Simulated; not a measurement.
# O4Tb2Na2, PBE: a self-consistent calculation at fixed positions

Program: an electronic-structure code (development build), plane waves with its own PAW datasets. The cell is a known structure type with other elements put in, then strained and with its atoms displaced. It was generated, and needn't be a real material.

## Input

Lengths are in Å, energies in eV and positions fractional. Keys for the starting density, mixing and convergence are left out.

```yaml
crystal:
  lattice:
    - [0.024464, 4.457074, -0.023281]
    - [4.509377, 0.024464, -0.060304]
    - [2.334973, 2.267042, -5.110213]
  atoms:
    - { symbol: O, position: [0.23706, 0.208408, 0.563828] }
    - { symbol: O, position: [0.990275, 0.459584, 0.060508] }
    - { symbol: O, position: [0.535048, 0.03086, 0.935138] }
    - { symbol: O, position: [0.781406, 0.783244, 0.443389] }
    - { symbol: Tb, position: [0.999105, 0.004805, 0.001539] }
    - { symbol: Tb, position: [0.751609, 0.247739, 0.500212] }
    - { symbol: Na, position: [0.48992, 0.483219, 0.0125] }
    - { symbol: Na, position: [0.257763, 0.753324, 0.508644] }
kpoints:
  mp_grid: { grid: [5, 5, 4], shift: [0.5, 0.5, 0.5] }
magnetization:
  spin_polarized: false
scf:
  occupations: { method: fermi_dirac }
  lower_state_search: "off"
hamiltonian:
  pseudopotentials: { kind: paw }
  xc: pbe
basis:
  ecutwfc: 420
```

## Result

- Free energy: -25130.0210 eV per cell, -3141.2526 eV per atom (its zero depends on the PAW datasets)
- Energy extrapolated to zero smearing: -25129.3201 eV per cell
- Valence electrons: 80
- k-points at the start of the run: 50
- Spin: not polarised

Electrons near each atom are the smooth valence density's integral over a sphere (radii in Å: O 0.95, Tb 1.40, Na 1.40). The spheres may overlap, only waves up to 11 Å⁻¹ are summed, and the values aren't ionic charges.

| Atom | Electrons |
|---|---|
| O 1 | 5.72 |
| O 2 | 5.72 |
| O 3 | 5.72 |
| O 4 | 5.71 |
| Tb 5 | 17.20 |
| Tb 6 | 17.22 |
| Na 7 | 8.65 |
| Na 8 | 8.64 |

Long-wave Fourier components of the smooth valence density, as its integral over the cell times exp(-iG·r), in electrons:

| h k l | d, Å | Re | Im |
|---|---|---|---|
| 0 0 1 | 5.067 | -0.08 | 0.06 |
| 0 1 1 | 4.160 | 7.46 | 7.83 |
| 1 0 1 | 4.095 | 9.64 | -9.56 |
| 0 1 0 | 4.079 | 9.60 | -10.2 |
| 1 0 0 | 4.064 | 8.05 | 7.67 |
| 1 1 1 | 3.186 | 0.02 | 0.85 |
| 1 -1 0 | 3.152 | 0.01 | 0.87 |
| 0 1 2 | 2.739 | 0.79 | 0.02 |
| 1 1 2 | 2.730 | 18.6 | -0.74 |
| 1 0 2 | 2.705 | -1.70 | 0.23 |
| 1 -1 -1 | 2.691 | 18.0 | 2.13 |
| 1 0 -1 | 2.679 | 0.40 | -0.53 |
| 0 1 -1 | 2.669 | -0.37 | -2.26 |
| 1 1 0 | 2.666 | 18.1 | 1.04 |

This state isn't known to be the ground state.
